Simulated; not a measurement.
# Co4N4, a composed functional: a self-consistent calculation at fixed positions

Program: an electronic-structure code (development build), plane waves with its own PAW datasets. The cell is a known structure type with other elements put in, at an estimated volume. It was generated, and needn't be a real material.

## Input

Lengths are in Å, energies in eV and positions fractional. Keys for the starting density, mixing and convergence are left out.

```yaml
crystal:
  lattice:
    - [1.44172, 2.497131, 0.0]
    - [-2.88344, 4.994262, 0.0]
    - [0.0, 0.0, 4.690335]
  atoms:
    - { symbol: Co, position: [0.66667, 0.33333, 0.0], spin: 3.0 }
    - { symbol: Co, position: [0.66667, 0.83333, 0.0], spin: 3.0 }
    - { symbol: Co, position: [0.33334, 0.166665, 0.5], spin: 3.0 }
    - { symbol: Co, position: [0.33334, 0.666665, 0.5], spin: 3.0 }
    - { symbol: "N", position: [0.66667, 0.33333, 0.375] }
    - { symbol: "N", position: [0.66667, 0.83333, 0.375] }
    - { symbol: "N", position: [0.33334, 0.166665, 0.875] }
    - { symbol: "N", position: [0.33334, 0.666665, 0.875] }
kpoints:
  mp_grid: { grid: [7, 4, 4], shift: [0.5, 0.5, 0.5] }
magnetization:
  spin_polarized: true
scf:
  occupations: { method: gaussian, width: 0.1117 }
hamiltonian:
  pseudopotentials: { kind: paw }
  xc: { exchange: { rpbe: 0.24, pbe: 0.76 }, correlation: pbe }
basis:
  ecutwfc: 420
```

## Result

- Free energy: -22043.8624 eV per cell, -2755.4828 eV per atom (its zero depends on the PAW datasets)
- Energy extrapolated to zero smearing: -22043.8468 eV per cell
- Valence electrons: 88
- k-points at the start of the run: 28
- Spin: collinear, with every site's spin moment under 0.01 μB

Electrons near each atom are the smooth valence density's integral over a sphere (radii in Å: Co 1.39, N 1.02). The spheres may overlap, only waves up to 11 Å⁻¹ are summed, and the values aren't ionic charges.

| Atom | Electrons |
|---|---|
| Co 1 | 18.56 |
| Co 2 | 18.56 |
| Co 3 | 18.56 |
| Co 4 | 18.56 |
| N 5 | 5.35 |
| N 6 | 5.35 |
| N 7 | 5.35 |
| N 8 | 5.35 |

Long-wave Fourier components of the smooth valence density, as the integral over the cell of the density times exp(-iG·r), in electrons:

| h k l | d, Å | Re | Im |
|---|---|---|---|
| 0 2 0 | 2.497 | -28.3 | 0.00 |
| 1 2 0 | 2.497 | -28.3 | 0.00 |
| 1 0 0 | 2.497 | -28.3 | 0.00 |
| 0 0 2 | 2.345 | 43.3 | 10.6 |
| 0 2 1 | 2.204 | 5.95 | 29.9 |
| 0 2 -1 | 2.204 | -5.95 | 29.9 |
| 1 2 1 | 2.204 | -5.95 | -30.0 |
| 1 2 -1 | 2.204 | 5.95 | -30.0 |
| 1 0 1 | 2.204 | 5.95 | 30.0 |
| 1 0 -1 | 2.204 | -5.95 | 30.0 |
| 0 2 2 | 1.710 | -16.5 | -2.96 |
| 0 2 -2 | 1.710 | -16.5 | 2.96 |
| 1 0 2 | 1.710 | -16.5 | -2.96 |
| 1 0 -2 | 1.710 | -16.5 | 2.96 |

This state isn't known to be the ground state.
